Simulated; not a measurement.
# PdGa2Cs2Br4, r2SCAN: a self-consistent calculation at fixed positions

Program: an electronic-structure code (development build), plane waves with its own PAW datasets. The cell is a known structure type with other elements put in, then strained and with its atoms displaced. It was generated, and needn't be a real material.

## Input

Lengths are in Å, energies in eV and positions fractional. Keys for the starting density, mixing and convergence are left out.

```yaml
crystal:
  lattice:
    - [-3.967859, 4.031417, 4.313245]
    - [3.821318, -4.072823, 4.215003]
    - [4.058507, 4.163471, -4.351936]
  atoms:
    - { symbol: Pd, position: [0.995652, 0.991777, 0.00585] }
    - { symbol: Ga, position: [0.355976, 0.348034, 0.011907] }
    - { symbol: Ga, position: [0.647641, 0.656658, 0.995233] }
    - { symbol: Cs, position: [0.747969, 0.260499, 0.507299] }
    - { symbol: Cs, position: [0.250168, 0.754, 0.496741] }
    - { symbol: Br, position: [0.208335, 0.22639, 0.412987] }
    - { symbol: Br, position: [0.21131, 0.788764, 0.009061] }
    - { symbol: Br, position: [0.812135, 0.79702, 0.602822] }
    - { symbol: Br, position: [0.793418, 0.202022, 0.995264] }
kpoints:
  mp_grid: { grid: [3, 3, 3], shift: [0.5, 0.0, 0.0] }
magnetization:
  spin_polarized: false
scf:
  occupations: { method: fermi_dirac }
  lower_state_search: "off"
hamiltonian:
  pseudopotentials: { kind: paw }
  xc: r2scan
basis:
  ecutwfc: 500
```

## Result

- Free energy: -37116.1334 eV per cell, -4124.0148 eV per atom (its zero depends on the PAW datasets)
- Energy extrapolated to zero smearing: -37116.0720 eV per cell
- Valence electrons: 90
- k-points at the start of the run: 14
- Spin: not polarised

Electrons near each atom are the smooth valence density's integral over a sphere (radii in Å: Pd 1.40, Ga 1.40, Cs 1.40, Br 1.40). The spheres may overlap, only waves up to 11 Å⁻¹ are summed, and the values aren't ionic charges.

| Atom | Electrons |
|---|---|
| Pd 1 | 17.72 |
| Ga 2 | 11.62 |
| Ga 3 | 11.64 |
| Cs 4 | 6.70 |
| Cs 5 | 6.70 |
| Br 6 | 6.25 |
| Br 7 | 6.23 |
| Br 8 | 6.27 |
| Br 9 | 6.25 |

Long-wave Fourier components of the smooth valence density, as its integral over the cell times exp(-iG·r), in electrons:

| h k l | d, Å | Re | Im |
|---|---|---|---|
| 0 1 -1 | 5.934 | 10.3 | 1.33 |
| 1 0 -1 | 5.886 | 9.66 | 0.84 |
| 1 0 0 | 5.881 | 8.23 | 0.33 |
| 0 0 1 | 5.742 | 27.8 | -0.63 |
| 0 1 0 | 5.688 | 7.92 | 0.93 |
| 1 -1 0 | 5.615 | 27.4 | -0.44 |
| 1 1 -1 | 4.262 | 15.0 | 1.40 |
| 1 -1 1 | 4.096 | 29.7 | -0.16 |
| 1 -1 -1 | 3.937 | 28.7 | 1.05 |
| 1 1 -2 | 3.475 | 14.0 | 2.23 |
| 2 0 -1 | 3.425 | 15.3 | 0.89 |
| 0 1 -2 | 3.399 | -0.78 | 1.24 |
| 1 1 0 | 3.372 | 15.1 | 1.79 |
| 0 2 -1 | 3.365 | 12.8 | 0.13 |

This state isn't known to be the ground state.
